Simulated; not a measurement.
# KF6RhRb2, PBE: a self-consistent calculation at fixed positions

Program: an electronic-structure code (development build), plane waves with its own PAW datasets. The cell is strained, with displaced atoms. It was generated, and needn't be a real material.

## Input

Lengths are in Å, energies in eV and positions fractional. Keys for the starting density, mixing and convergence are left out.

```yaml
crystal:
  lattice:
    - [-0.08603, 4.411712, 4.30301]
    - [4.376812, 0.030863, 4.186117]
    - [4.370335, 4.288342, 0.03734]
  atoms:
    - { symbol: K, position: [0.503598, 0.500265, 0.497894] }
    - { symbol: F, position: [0.762619, 0.242632, 0.242951] }
    - { symbol: F, position: [0.219712, 0.786006, 0.209402] }
    - { symbol: F, position: [0.23097, 0.776334, 0.78923] }
    - { symbol: F, position: [0.762292, 0.225793, 0.784142] }
    - { symbol: F, position: [0.216081, 0.227567, 0.779011] }
    - { symbol: F, position: [0.786642, 0.768382, 0.214113] }
    - { symbol: Rh, position: [0.978678, 0.002718, 0.006391] }
    - { symbol: Rb, position: [0.247305, 0.248306, 0.258897] }
    - { symbol: Rb, position: [0.756342, 0.753276, 0.756722] }
kpoints:
  mp_grid: { grid: [4, 4, 4], shift: [0.0, 0.5, 0.0] }
magnetization:
  spin_polarized: false
scf:
  occupations: { method: fermi_dirac }
  lower_state_search: "off"
hamiltonian:
  pseudopotentials: { kind: paw }
  xc: pbe
basis:
  ecutwfc: 420
```

## Result

- Free energy: -19331.4687 eV per cell, -1933.1469 eV per atom (its zero depends on the PAW datasets)
- Energy extrapolated to zero smearing: -19331.4685 eV per cell
- Valence electrons: 86
- k-points at the start of the run: 32
- Spin: not polarised

Electrons near each atom are the smooth valence density's integral over a sphere (radii in Å: K 1.40, F 0.96, Rh 1.40, Rb 1.40). The spheres may overlap, only waves up to 11 Å⁻¹ are summed, and the values aren't ionic charges.

| Atom | Electrons |
|---|---|
| K 1 | 8.05 |
| F 2 | 6.69 |
| F 3 | 6.73 |
| F 4 | 6.71 |
| F 5 | 6.76 |
| F 6 | 6.74 |
| F 7 | 6.82 |
| Rh 8 | 17.15 |
| Rb 9 | 7.46 |
| Rb 10 | 7.46 |

Long-wave Fourier components of the smooth valence density, as its integral over the cell times exp(-iG·r), in electrons:

| h k l | d, Å | Re | Im |
|---|---|---|---|
| 1 0 0 | 5.119 | 13.1 | 2.10 |
| 1 1 1 | 4.987 | 12.5 | 0.97 |
| 0 1 0 | 4.934 | 12.5 | -0.43 |
| 0 0 1 | 4.927 | 14.3 | -0.70 |
| 0 1 1 | 4.415 | 21.1 | 2.15 |
| 1 0 1 | 4.332 | 21.3 | 0.13 |
| 1 1 0 | 4.223 | 21.0 | 1.24 |
| 1 -1 0 | 3.124 | 14.4 | -0.62 |
| 1 0 -1 | 3.079 | 14.6 | 1.41 |
| 2 1 1 | 3.079 | 14.4 | -1.13 |
| 1 1 2 | 3.061 | 14.9 | 1.89 |
| 1 2 1 | 3.025 | 14.0 | 1.71 |
| 0 1 -1 | 2.971 | 14.3 | 1.64 |
| 1 -1 -1 | 2.685 | 5.17 | 1.28 |

This state isn't known to be the ground state.
